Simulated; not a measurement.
# F8Zn2Sr2, PBE: a self-consistent calculation at fixed positions

Program: an electronic-structure code (development build), plane waves with its own PAW datasets. The cell is strained, with displaced atoms. It was generated, and needn't be a real material.

## Input

Lengths are in Å, energies in eV and positions fractional. Keys for the starting density, mixing and convergence are left out.

```yaml
crystal:
  lattice:
    - [0.058913, 5.669332, -0.076314]
    - [5.441747, 0.058913, 0.015325]
    - [2.733935, 2.945766, -5.834686]
  atoms:
    - { symbol: F, position: [0.23621, 0.323334, 0.828061] }
    - { symbol: F, position: [0.071488, 0.186102, 0.33292] }
    - { symbol: F, position: [0.929108, 0.844414, 0.84302] }
    - { symbol: F, position: [0.591626, 0.488568, 0.341487] }
    - { symbol: F, position: [0.510083, 0.925376, 0.659124] }
    - { symbol: F, position: [0.679635, 0.073031, 0.163746] }
    - { symbol: F, position: [0.804925, 0.40354, 0.660377] }
    - { symbol: F, position: [0.160445, 0.772642, 0.158481] }
    - { symbol: Zn, position: [0.002821, 0.992447, 0.00349] }
    - { symbol: Zn, position: [0.747661, 0.252989, 0.508945] }
    - { symbol: Sr, position: [0.497304, 0.508403, 0.998332] }
    - { symbol: Sr, position: [0.251275, 0.745809, 0.497055] }
kpoints:
  mp_grid: { grid: [4, 4, 3], shift: [0.5, 0.0, 0.0] }
magnetization:
  spin_polarized: false
scf:
  occupations: { method: fermi_dirac, width: 0.0648 }
  lower_state_search: "off"
hamiltonian:
  pseudopotentials: { kind: paw }
  xc: pbe
basis:
  ecutwfc: 420
```

## Result

- Free energy: -20207.3527 eV per cell, -1683.9461 eV per atom (its zero depends on the PAW datasets)
- Energy extrapolated to zero smearing: -20207.3527 eV per cell
- Valence electrons: 100
- k-points at the start of the run: 24
- Spin: not polarised

Electrons near each atom are the smooth valence density's integral over a sphere (radii in Å: F 0.96, Zn 1.40, Sr 1.40). The spheres may overlap, only waves up to 11 Å⁻¹ are summed, and the values aren't ionic charges.

| Atom | Electrons |
|---|---|
| F 1 | 6.73 |
| F 2 | 6.74 |
| F 3 | 6.75 |
| F 4 | 6.74 |
| F 5 | 6.73 |
| F 6 | 6.74 |
| F 7 | 6.80 |
| F 8 | 6.76 |
| Zn 9 | 12.58 |
| Zn 10 | 12.68 |
| Sr 11 | 7.96 |
| Sr 12 | 7.96 |

Long-wave Fourier components of the smooth valence density, as the integral over the cell of the density times exp(-iG·r), in electrons:

| h k l | d, Å | Re | Im |
|---|---|---|---|
| 0 0 1 | 5.803 | -0.21 | 0.30 |
| 1 0 1 | 5.148 | 7.79 | -8.41 |
| 1 0 0 | 5.037 | 6.10 | 6.75 |
| 0 1 0 | 4.938 | 6.75 | -6.37 |
| 0 1 1 | 4.915 | 8.96 | 7.82 |
| 1 1 1 | 3.967 | -0.10 | 1.61 |
| 1 -1 0 | 3.884 | 0.26 | -0.47 |
| 1 1 2 | 3.298 | 28.5 | -1.33 |
| 1 -1 1 | 3.263 | 28.9 | -0.53 |
| 1 1 0 | 3.252 | 29.4 | -0.33 |
| 1 0 2 | 3.237 | 10.3 | 10.2 |
| 1 -1 -1 | 3.193 | 27.6 | -0.02 |
| 0 1 -1 | 3.162 | 9.87 | 11.1 |
| 1 0 -1 | 3.155 | 11.0 | -9.05 |

This state isn't known to be the ground state.
